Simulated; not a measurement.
# AlLiSi, a composed functional: a self-consistent calculation at fixed positions

Program: an electronic-structure code (development build), plane waves with its own PAW datasets. The cell matches entry 8103924 of the Crystallography Open Database, at 1.032 times its volume per atom.

## Input

Lengths are in Å, energies in eV and positions fractional. Keys for the starting density, mixing and convergence are left out.

```yaml
crystal:
  lattice:
    - [0.0, 2.996811, 2.996811]
    - [2.996811, 0.0, 2.996811]
    - [2.996811, 2.996811, 0.0]
  atoms:
    - { symbol: Al, position: [0.0, 0.0, 0.0] }
    - { symbol: Li, position: [0.5, 0.5, 0.5] }
    - { symbol: Si, position: [0.25, 0.25, 0.25] }
kpoints:
  mp_grid: { grid: [5, 5, 5], shift: [0.0, 0.0, 0.0] }
magnetization:
  spin_polarized: false
scf:
  occupations: { method: fermi_dirac, width: 0.0569 }
  lower_state_search: "off"
hamiltonian:
  pseudopotentials: { kind: paw }
  xc: { exchange: r2scan, correlation: pbesol }
basis:
  ecutwfc: 500
```

## Result

- Free energy: -1390.3514 eV per cell, -463.4505 eV per atom (its zero depends on the PAW datasets)
- Energy extrapolated to zero smearing: -1390.3514 eV per cell
- Valence electrons: 10
- k-points at the start of the run: 10
- Spin: not polarised

Electrons near each atom are the smooth valence density's integral over a sphere (radii in Å: Al 1.40, Li 1.40, Si 1.40). The spheres may overlap, only waves up to 11 Å⁻¹ are summed, and the values aren't ionic charges.

| Atom | Electrons |
|---|---|
| Al 1 | 2.02 |
| Li 2 | 2.83 |
| Si 3 | 3.46 |

Long-wave Fourier components of the smooth valence density, as its integral over the cell times exp(-iG·r), in electrons:

| h k l | d, Å | Re | Im |
|---|---|---|---|
| 0 0 1 | 3.460 | -1.17 | -1.64 |
| 0 1 0 | 3.460 | -1.17 | -1.64 |
| 1 0 0 | 3.460 | -1.17 | -1.64 |
| 1 1 1 | 3.460 | -1.17 | 1.64 |
| 0 1 1 | 2.997 | 1.18 | 0.00 |
| 1 0 1 | 2.997 | 1.18 | 0.00 |
| 1 1 0 | 2.997 | 1.18 | 0.00 |
| 1 2 1 | 2.119 | 1.49 | 0.00 |
| 2 1 1 | 2.119 | 1.49 | 0.00 |
| 0 1 -1 | 2.119 | 1.49 | 0.00 |
| 1 0 -1 | 2.119 | 1.49 | 0.00 |
| 1 1 2 | 2.119 | 1.49 | 0.00 |
| 1 -1 0 | 2.119 | 1.49 | 0.00 |
| 1 1 -1 | 1.807 | -1.61 | 0.24 |

This state isn't known to be the ground state.
